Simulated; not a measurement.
# Te4Se2La2, PBE: a self-consistent calculation at fixed positions

Program: an electronic-structure code (development build), plane waves with its own PAW datasets. The cell matches entry 1536486 of the Crystallography Open Database, at 1.023 times its volume per atom.

## Input

Lengths are in Å, energies in eV and positions fractional. Keys for the starting density, mixing and convergence are left out.

```yaml
crystal:
  lattice:
    - [4.341623, 0.0, 0.0]
    - [2.170811, -12.836956, 0.0]
    - [0.0, 0.0, -4.353714]
  atoms:
    - { symbol: Te, position: [0.92836, 0.14328, 0.75] }
    - { symbol: Te, position: [0.07164, 0.85672, 0.25] }
    - { symbol: Te, position: [0.57182, 0.85636, 0.75] }
    - { symbol: Te, position: [0.42818, 0.14364, 0.25] }
    - { symbol: Se, position: [0.29663, 0.40674, 0.75] }
    - { symbol: Se, position: [0.70337, 0.59326, 0.25] }
    - { symbol: La, position: [0.17668, 0.64664, 0.75] }
    - { symbol: La, position: [0.82332, 0.35336, 0.25] }
kpoints:
  mp_grid: { grid: [4, 2, 4], shift: [0.5, 0.5, 0.5] }
magnetization:
  spin_polarized: false
scf:
  occupations: { method: fermi_dirac }
  lower_state_search: "off"
hamiltonian:
  pseudopotentials: { kind: paw }
  xc: pbe
basis:
  ecutwfc: 420
```

## Result

- Free energy: -51368.3266 eV per cell, -6421.0408 eV per atom (its zero depends on the PAW datasets)
- Energy extrapolated to zero smearing: -51368.3235 eV per cell
- Valence electrons: 118
- k-points at the start of the run: 8
- Spin: not polarised

Electrons near each atom are the smooth valence density's integral over a sphere (radii in Å: Te 1.40, Se 1.40, La 1.40). The spheres may overlap, only waves up to 11 Å⁻¹ are summed, and the values aren't ionic charges.

| Atom | Electrons |
|---|---|
| Te 1 | 14.04 |
| Te 2 | 14.04 |
| Te 3 | 14.04 |
| Te 4 | 14.04 |
| Se 5 | 15.06 |
| Se 6 | 15.06 |
| La 7 | 8.14 |
| La 8 | 8.14 |

Long-wave Fourier components of the smooth valence density, as the integral over the cell of the density times exp(-iG·r), in electrons:

| h k l | d, Å | Re | Im |
|---|---|---|---|
| 0 1 0 | 12.837 | -0.13 | 0.00 |
| 0 2 0 | 6.418 | -6.00 | 0.00 |
| 1 0 0 | 4.281 | -1.97 | 0.00 |
| 1 1 0 | 4.281 | -1.97 | 0.00 |
| 0 3 0 | 4.279 | -26.5 | 0.00 |
| 0 1 1 | 4.123 | 4.61 | 0.00 |
| 0 1 -1 | 4.123 | -4.61 | 0.00 |
| 1 2 0 | 3.872 | 8.35 | 0.00 |
| 1 -1 0 | 3.872 | 8.35 | 0.00 |
| 0 2 1 | 3.603 | -12.4 | 0.00 |
| 0 2 -1 | 3.603 | 12.4 | 0.00 |
| 1 3 0 | 3.315 | -16.2 | 0.00 |
| 1 -2 0 | 3.315 | -16.2 | 0.00 |
| 0 4 0 | 3.209 | -58.3 | 0.00 |

This state isn't known to be the ground state.
